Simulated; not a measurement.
# Cu2I2, revPBE with spin-orbit coupling: a self-consistent calculation at fixed positions

Program: an electronic-structure code (development build), plane waves with its own PAW datasets. The cell is strained, with displaced atoms. It was generated, and needn't be a real material.

## Input

Lengths are in Å, energies in eV and positions fractional. Keys for the starting density, mixing and convergence are left out.

```yaml
crystal:
  lattice:
    - [-3.154209, -0.098043, 3.140262]
    - [3.077253, -0.069907, 3.063306]
    - [0.028136, 6.039259, -0.16795]
  atoms:
    - { symbol: Cu, position: [0.00961, 0.998296, 0.985737], spin: 1, spin_axis: [0.00466, 0.9996, -0.0278] }
    - { symbol: Cu, position: [0.505109, 0.489763, 0.4879], spin: 1, spin_axis: [0.00466, 0.9996, -0.0278] }
    - { symbol: I, position: [0.009205, 0.491017, 0.25035] }
    - { symbol: I, position: [0.491344, 0.997779, 0.749109] }
kpoints:
  mp_grid: { grid: [4, 4, 3], shift: [0.0, 0.5, 0.0] }
magnetization:
  noncollinear: true
  spin_orbit: true
scf:
  occupations: { method: fermi_dirac, width: 0.0235 }
hamiltonian:
  pseudopotentials: { kind: paw_fr }
  xc: revpbe
basis:
  ecutwfc: 420
```

## Result

- Free energy: -28303.8896 eV per cell, -7075.9724 eV per atom (its zero depends on the PAW datasets)
- Energy extrapolated to zero smearing: -28303.8896 eV per cell
- Valence electrons: 72
- k-points at the start of the run: 48
- Spin: spinor wavefunctions, with every site's spin moment under 0.01 μB

Electrons near each atom are the smooth valence density's integral over a sphere (radii in Å: Cu 1.40, I 1.40). The spheres may overlap, only waves up to 11 Å⁻¹ are summed, and the values aren't ionic charges.

| Atom | Electrons |
|---|---|
| Cu 1 | 18.39 |
| Cu 2 | 18.39 |
| I 3 | 15.14 |
| I 4 | 15.15 |

Long-wave Fourier components of the smooth valence density, as its integral over the cell times exp(-iG·r), in electrons:

| h k l | d, Å | Re | Im |
|---|---|---|---|
| 0 0 1 | 6.032 | -0.13 | 0.24 |
| 1 0 0 | 4.447 | -0.02 | -1.95 |
| 0 1 0 | 4.340 | 0.05 | -1.44 |
| 1 0 -1 | 3.659 | 31.3 | 19.4 |
| 0 1 -1 | 3.579 | 32.0 | -24.5 |
| 1 0 1 | 3.505 | 31.0 | -21.6 |
| 0 1 1 | 3.470 | 29.9 | 26.3 |
| 1 -1 0 | 3.115 | 8.76 | -1.69 |
| 1 1 0 | 3.098 | 8.82 | -0.95 |
| 0 0 2 | 3.016 | 8.55 | 4.76 |
| 1 1 -1 | 2.819 | -0.72 | -1.38 |
| 1 -1 -1 | 2.777 | -1.36 | 0.21 |
| 1 -1 1 | 2.759 | 1.52 | 0.49 |
| 1 1 1 | 2.696 | 0.78 | -0.93 |

This state isn't known to be the ground state.
